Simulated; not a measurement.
# F6SnFe, PBE: a self-consistent calculation at fixed positions

Program: an electronic-structure code (development build), plane waves with its own PAW datasets. The cell is a crystal's, with a point defect. It was generated, and needn't be a real material.

## Input

Lengths are in Å, energies in eV and positions fractional. Keys for the starting density, mixing and convergence are left out.

```yaml
crystal:
  lattice:
    - [5.329178, 0.033626, -0.000222]
    - [-2.635468, 4.557348, 0.141248]
    - [-2.655079, 1.65287, 4.817571]
  atoms:
    - { symbol: F, position: [0.40337, 0.979657, 0.239467] }
    - { symbol: F, position: [0.016886, 0.191675, 0.250588] }
    - { symbol: F, position: [0.809134, 0.588306, 0.240099] }
    - { symbol: F, position: [0.580834, 0.021624, 0.75669] }
    - { symbol: Sn, position: [0.982121, 0.80604, 0.746827] }
    - { symbol: F, position: [0.194388, 0.426539, 0.75536] }
    - { symbol: Fe, position: [0.501206, 0.488032, 0.505932] }
    - { symbol: F, position: [0.998822, 0.999557, 0.990842] }
  symmetry: { detect: false, time_reversal: true }
kpoints:
  mp_grid: { grid: [4, 4, 4], shift: [0.0, 0.0, 0.5] }
magnetization:
  spin_polarized: true
scf:
  occupations: { method: fermi_dirac }
  lower_state_search: "off"
hamiltonian:
  pseudopotentials: { kind: paw }
  xc: pbe
total_charge: 1
basis:
  ecutwfc: 420
```

## Result

- Free energy: -15347.7113 eV per cell, -1918.4639 eV per atom (its zero depends on the PAW datasets)
- Energy extrapolated to zero smearing: -15347.6616 eV per cell
- Valence electrons: 71
- k-points at the start of the run: 32
- Spin: collinear
- Total spin moment of the cell: about 6.8 μB

Electrons near each atom are the smooth valence density's integral over a sphere (radii in Å: F 0.96, Sn 1.40, Fe 1.40). The spheres may overlap, only waves up to 11 Å⁻¹ are summed, and the values aren't ionic charges. The spin moments are the program's own, from other spheres that don't overlap.

| Atom | Electrons | Spin moment, μB |
|---|---|---|
| F 1 | 6.42 | 0.53 |
| F 2 | 6.50 | 0.25 |
| F 3 | 6.43 | 0.53 |
| F 4 | 6.50 | 0.32 |
| Sn 5 | 11.83 | 0.03 |
| F 6 | 6.48 | 0.38 |
| Fe 7 | 14.48 | 3.78 |
| F 8 | 6.46 | 0.70 |

Long-wave Fourier components of the smooth valence density, as its integral over the cell times exp(-iG·r), in electrons:

| h k l | d, Å | Re | Im |
|---|---|---|---|
| 0 0 1 | 4.764 | -6.10 | 5.07 |
| 1 0 0 | 4.443 | 3.27 | 0.21 |
| 1 -1 -1 | 4.400 | -4.67 | -0.78 |
| 0 1 0 | 4.276 | 0.31 | 3.11 |
| 0 1 1 | 3.960 | 11.2 | 1.43 |
| 1 0 -1 | 3.832 | 14.4 | -2.81 |
| 1 -1 0 | 3.801 | 16.0 | -4.60 |
| 1 0 1 | 2.871 | 18.1 | 1.85 |
| 1 -1 -2 | 2.860 | 19.9 | 1.93 |
| 0 1 -1 | 2.734 | 21.2 | 0.37 |
| 2 -1 -1 | 2.664 | -0.52 | -2.87 |
| 1 1 0 | 2.658 | 2.73 | 2.96 |
| 1 -2 -1 | 2.630 | 0.46 | -0.17 |
| 0 1 2 | 2.493 | -9.51 | -1.62 |

This state isn't known to be the ground state.
